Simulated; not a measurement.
# S6Ba2Ag2Er2, PBE: a self-consistent calculation at fixed positions

Program: an electronic-structure code (development build), plane waves with its own PAW datasets. The cell matches entry 1509220 of the Crystallography Open Database, at 0.987 times its volume per atom.

## Input

Lengths are in Å, energies in eV and positions fractional. Keys for the starting density, mixing and convergence are left out.

```yaml
crystal:
  lattice:
    - [0.0, 3.996953, 0.0]
    - [8.63318, -1.998477, 0.0]
    - [1.9391, 0.0, -8.247983]
  atoms:
    - { symbol: S, position: [0.5, 0.0, 0.5] }
    - { symbol: S, position: [0.6764, 0.3528, 0.6986] }
    - { symbol: S, position: [0.3236, 0.6472, 0.3014] }
    - { symbol: S, position: [0.0, 0.0, 0.0] }
    - { symbol: S, position: [0.3263, 0.6526, 0.8683] }
    - { symbol: S, position: [0.6737, 0.3474, 0.1317] }
    - { symbol: Ba, position: [0.136, 0.272, 0.4315] }
    - { symbol: Ba, position: [0.864, 0.728, 0.5685] }
    - { symbol: Ag, position: [0.5138, 0.0276, 0.7911] }
    - { symbol: Ag, position: [0.4862, 0.9724, 0.2089] }
    - { symbol: Er, position: [0.1638, 0.3276, 0.9195] }
    - { symbol: Er, position: [0.8362, 0.6724, 0.0805] }
kpoints:
  mp_grid: { grid: [5, 2, 3], shift: [0.0, 0.5, 0.0] }
magnetization:
  spin_polarized: false
scf:
  occupations: { method: fermi_dirac }
  lower_state_search: "off"
hamiltonian:
  pseudopotentials: { kind: paw }
  xc: pbe
basis:
  ecutwfc: 420
```

## Result

- Free energy: -56682.8252 eV per cell, -4723.5688 eV per atom (its zero depends on the PAW datasets)
- Energy extrapolated to zero smearing: -56682.2232 eV per cell
- Valence electrons: 138
- k-points at the start of the run: 15
- Spin: not polarised

Electrons near each atom are the smooth valence density's integral over a sphere (radii in Å: S 1.32, Ba 1.40, Ag 1.40, Er 1.40). The spheres may overlap, only waves up to 11 Å⁻¹ are summed, and the values aren't ionic charges.

| Atom | Electrons |
|---|---|
| S 1 | 5.42 |
| S 2 | 5.37 |
| S 3 | 5.37 |
| S 4 | 5.37 |
| S 5 | 5.39 |
| S 6 | 5.39 |
| Ba 7 | 7.40 |
| Ba 8 | 7.40 |
| Ag 9 | 17.98 |
| Ag 10 | 17.98 |
| Er 11 | 20.00 |
| Er 12 | 20.00 |

Long-wave Fourier components of the smooth valence density, as its integral over the cell times exp(-iG·r), in electrons:

| h k l | d, Å | Re | Im |
|---|---|---|---|
| 0 1 0 | 8.404 | 11.7 | 0.00 |
| 0 0 1 | 8.248 | 33.5 | 0.00 |
| 0 1 1 | 6.703 | 10.2 | 0.00 |
| 0 1 -1 | 5.310 | -24.7 | 0.00 |
| 0 2 0 | 4.202 | 1.76 | 0.00 |
| 0 2 1 | 4.148 | -5.69 | 0.00 |
| 0 0 2 | 4.124 | -0.10 | 0.00 |
| 0 1 2 | 4.091 | 2.82 | 0.00 |
| 1 0 0 | 3.889 | -12.4 | 0.00 |
| 1 -1 0 | 3.889 | -12.4 | 0.00 |
| 1 0 1 | 3.591 | 14.3 | 0.00 |
| 1 -1 -1 | 3.591 | 14.3 | 0.00 |
| 1 -1 1 | 3.447 | 0.75 | 0.00 |
| 1 0 -1 | 3.447 | 0.75 | 0.00 |

This state isn't known to be the ground state.
